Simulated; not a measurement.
# VSr2O3, r2SCAN with spin-orbit coupling: a self-consistent calculation at fixed positions

Program: an electronic-structure code (development build), plane waves with its own PAW datasets. The cell is a known structure type with other elements put in, at an estimated volume. It was generated, and needn't be a real material.

## Input

Lengths are in Å, energies in eV and positions fractional. Keys for the starting density, mixing and convergence are left out.

```yaml
crystal:
  lattice:
    - [0.0, 3.944842, 0.0]
    - [3.501045, 0.0, 0.0]
    - [1.750523, 1.972421, -6.360466]
  atoms:
    - { symbol: V, position: [0.5, 0.0, 0.0], spin: 2, spin_axis: [0.25423, 0.28646, -0.92375] }
    - { symbol: Sr, position: [0.14752, 0.64752, 0.70496] }
    - { symbol: Sr, position: [0.85248, 0.35248, 0.29504] }
    - { symbol: O, position: [0.34021, 0.84021, 0.31958] }
    - { symbol: O, position: [0.65979, 0.15979, 0.68042] }
    - { symbol: O, position: [0.0, 0.0, 0.0] }
kpoints:
  mp_grid: { grid: [5, 5, 3], shift: [0.5, 0.0, 0.0] }
magnetization:
  noncollinear: true
  spin_orbit: true
scf:
  occupations: { method: gaussian, width: 0.2104 }
hamiltonian:
  pseudopotentials: { kind: paw_fr }
  xc: r2scan
total_charge: 1
basis:
  ecutwfc: 500
```

## Result

- Free energy: -11742.4619 eV per cell, -1957.0770 eV per atom (its zero depends on the PAW datasets)
- Energy extrapolated to zero smearing: -11742.4481 eV per cell
- Valence electrons: 50
- k-points at the start of the run: 38
- Spin: spinor wavefunctions
- Total spin moment of the cell: about (0.4, 0.5, -1.5) μB

Electrons near each atom are the smooth valence density's integral over a sphere (radii in Å: V 1.40, Sr 1.40, O 0.95). The spheres may overlap, only waves up to 11 Å⁻¹ are summed, and the values aren't ionic charges. The spin moments are the program's own, under a smooth weight round each atom that overlaps its neighbours', so an atom can show some of a neighbour's spin and they needn't add up to the total.

| Atom | Electrons | Spin moment (x, y, z), μB |
|---|---|---|
| V 1 | 12.35 | 0.34, 0.39, -1.24 |
| Sr 2 | 8.08 | 0.00, 0.00, -0.01 |
| Sr 3 | 8.08 | 0.00, 0.00, -0.01 |
| O 4 | 5.63 | 0.00, 0.00, 0.01 |
| O 5 | 5.63 | 0.00, 0.00, 0.01 |
| O 6 | 5.73 | 0.03, 0.03, -0.10 |

Long-wave Fourier components of the smooth valence density, as its integral over the cell times exp(-iG·r), in electrons:

| h k l | d, Å | Re | Im |
|---|---|---|---|
| 0 0 1 | 6.361 | 7.71 | 0.00 |
| 1 0 0 | 3.768 | -2.71 | 0.00 |
| 1 0 1 | 3.768 | -2.73 | 0.00 |
| 0 1 1 | 3.376 | 12.5 | 0.00 |
| 0 1 0 | 3.376 | 12.5 | 0.00 |
| 0 0 2 | 3.180 | -1.38 | 0.00 |
| 1 0 2 | 2.888 | -3.12 | 0.00 |
| 1 0 -1 | 2.888 | -3.06 | 0.00 |
| 0 1 2 | 2.700 | 11.1 | 0.00 |
| 0 1 -1 | 2.700 | 11.1 | 0.00 |
| 1 1 1 | 2.619 | -19.3 | 0.00 |
| 1 -1 0 | 2.619 | -19.3 | 0.00 |
| 1 1 2 | 2.421 | 2.09 | 0.00 |
| 1 -1 -1 | 2.421 | 2.09 | 0.00 |

A later search on this cell and these settings reached a state 14 meV per atom lower, so the state above isn't the ground state.
